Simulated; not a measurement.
# Fe3As4S4, r2SCAN: a self-consistent calculation at fixed positions

Program: an electronic-structure code (development build), plane waves with its own PAW datasets. The cell is a crystal's, with a point defect. It was generated, and needn't be a real material.

## Input

Lengths are in Å, energies in eV and positions fractional. Keys for the starting density, mixing and convergence are left out.

```yaml
crystal:
  lattice:
    - [5.574506, -0.001078, -0.036059]
    - [-0.001064, 5.558247, 0.001307]
    - [-2.155054, 0.001646, 5.204249]
  atoms:
    - { symbol: Fe, position: [0.270812, 0.006922, 0.289606] }
    - { symbol: Fe, position: [0.723772, 0.001927, 0.702667] }
    - { symbol: Fe, position: [0.273956, 0.509952, 0.785827] }
    - { symbol: As, position: [0.156332, 0.367507, 0.359104] }
    - { symbol: As, position: [0.838199, 0.637248, 0.6406] }
    - { symbol: As, position: [0.160975, 0.131579, 0.86557] }
    - { symbol: As, position: [0.836842, 0.871607, 0.134705] }
    - { symbol: S, position: [0.344218, 0.632649, 0.172031] }
    - { symbol: S, position: [0.656552, 0.369584, 0.827549] }
    - { symbol: S, position: [0.347637, 0.869736, 0.678026] }
    - { symbol: S, position: [0.660882, 0.13147, 0.31981] }
kpoints:
  mp_grid: { grid: [4, 3, 4], shift: [0.5, 0.0, 0.5] }
magnetization:
  spin_polarized: false
scf:
  occupations: { method: fermi_dirac }
  lower_state_search: "off"
hamiltonian:
  pseudopotentials: { kind: paw }
  xc: r2scan
basis:
  ecutwfc: 500
```

## Result

- Free energy: -36540.3408 eV per cell, -3321.8492 eV per atom (its zero depends on the PAW datasets)
- Energy extrapolated to zero smearing: -36540.2624 eV per cell
- Valence electrons: 132
- k-points at the start of the run: 24
- Spin: not polarised

Electrons near each atom are the smooth valence density's integral over a sphere (radii in Å: Fe 1.40, As 1.40, S 1.32). The spheres may overlap, only waves up to 11 Å⁻¹ are summed, and the values aren't ionic charges.

| Atom | Electrons |
|---|---|
| Fe 1 | 16.72 |
| Fe 2 | 16.77 |
| Fe 3 | 16.70 |
| As 4 | 14.30 |
| As 5 | 14.30 |
| As 6 | 14.45 |
| As 7 | 14.27 |
| S 8 | 5.54 |
| S 9 | 5.56 |
| S 10 | 5.77 |
| S 11 | 5.61 |

Long-wave Fourier components of the smooth valence density, as its integral over the cell times exp(-iG·r), in electrons:

| h k l | d, Å | Re | Im |
|---|---|---|---|
| 0 1 0 | 5.558 | 15.0 | 0.18 |
| 0 0 1 | 5.190 | -3.33 | 13.5 |
| 1 0 0 | 5.137 | 11.1 | -13.5 |
| 1 0 -1 | 4.669 | 13.7 | -1.06 |
| 0 1 1 | 3.794 | 3.80 | -12.5 |
| 0 1 -1 | 3.793 | 7.83 | 12.7 |
| 1 -1 0 | 3.773 | 17.9 | 13.3 |
| 1 1 0 | 3.772 | -21.3 | 12.5 |
| 1 -1 -1 | 3.576 | 23.7 | 1.69 |
| 1 1 -1 | 3.574 | 24.8 | -0.46 |
| 1 0 1 | 3.098 | -10.6 | -5.47 |
| 1 0 -2 | 2.794 | -37.9 | 10.1 |
| 0 2 0 | 2.779 | 28.6 | -2.45 |
| 2 0 -1 | 2.769 | 0.37 | 11.0 |

This state isn't known to be the ground state.
